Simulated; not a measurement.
# BaPtGe3, PBE: a self-consistent calculation at fixed positions

Program: an electronic-structure code (development build), plane waves with its own PAW datasets. The cell matches entry 8102935 of the Crystallography Open Database, at 1.030 times its volume per atom.

## Input

Lengths are in Å, energies in eV and positions fractional. Keys for the starting density, mixing and convergence are left out.

```yaml
crystal:
  lattice:
    - [0.0, 4.608296, 0.0]
    - [4.608296, 0.0, 0.0]
    - [2.304148, 2.304148, -5.167166]
  atoms:
    - { symbol: Ba, position: [0.0, 0.0, 0.0] }
    - { symbol: Pt, position: [0.6479, 0.6479, 0.7042] }
    - { symbol: Ge, position: [0.4004, 0.4004, 0.1992] }
    - { symbol: Ge, position: [0.7537, 0.2537, 0.4926] }
    - { symbol: Ge, position: [0.2537, 0.7537, 0.4926] }
kpoints:
  mp_grid: { grid: [4, 4, 4], shift: [0.0, 0.0, 0.5] }
magnetization:
  spin_polarized: false
scf:
  occupations: { method: fermi_dirac, width: 0.0279 }
  lower_state_search: "off"
hamiltonian:
  pseudopotentials: { kind: paw }
  xc: pbe
basis:
  ecutwfc: 420
```

## Result

- Free energy: -31360.8097 eV per cell, -6272.1619 eV per atom (its zero depends on the PAW datasets)
- Energy extrapolated to zero smearing: -31360.8071 eV per cell
- Valence electrons: 70
- k-points at the start of the run: 11
- Spin: not polarised

Electrons near each atom are the smooth valence density's integral over a sphere (radii in Å: Ba 1.40, Pt 1.40, Ge 1.40). The spheres may overlap, only waves up to 11 Å⁻¹ are summed, and the values aren't ionic charges.

| Atom | Electrons |
|---|---|
| Ba 1 | 7.36 |
| Pt 2 | 17.16 |
| Ge 3 | 12.93 |
| Ge 4 | 12.96 |
| Ge 5 | 12.96 |

Long-wave Fourier components of the smooth valence density, as its integral over the cell times exp(-iG·r), in electrons:

| h k l | d, Å | Re | Im |
|---|---|---|---|
| 0 0 1 | 5.167 | -17.9 | 1.84 |
| 0 1 0 | 4.209 | -11.9 | 4.45 |
| 1 0 0 | 4.209 | -11.9 | 4.45 |
| 0 1 1 | 4.209 | -11.9 | -4.45 |
| 1 0 1 | 4.209 | -11.9 | -4.45 |
| 1 1 1 | 3.259 | 5.46 | 0.00 |
| 1 -1 0 | 3.259 | 5.46 | 0.00 |
| 0 1 2 | 2.759 | 15.0 | 5.33 |
| 0 1 -1 | 2.759 | 15.0 | -5.33 |
| 1 0 2 | 2.759 | 15.0 | 5.33 |
| 1 0 -1 | 2.759 | 15.0 | -5.33 |
| 1 1 0 | 2.756 | 21.2 | -1.67 |
| 1 1 2 | 2.756 | 21.2 | 1.67 |
| 1 -1 1 | 2.756 | 21.2 | 1.67 |

This state isn't known to be the ground state.
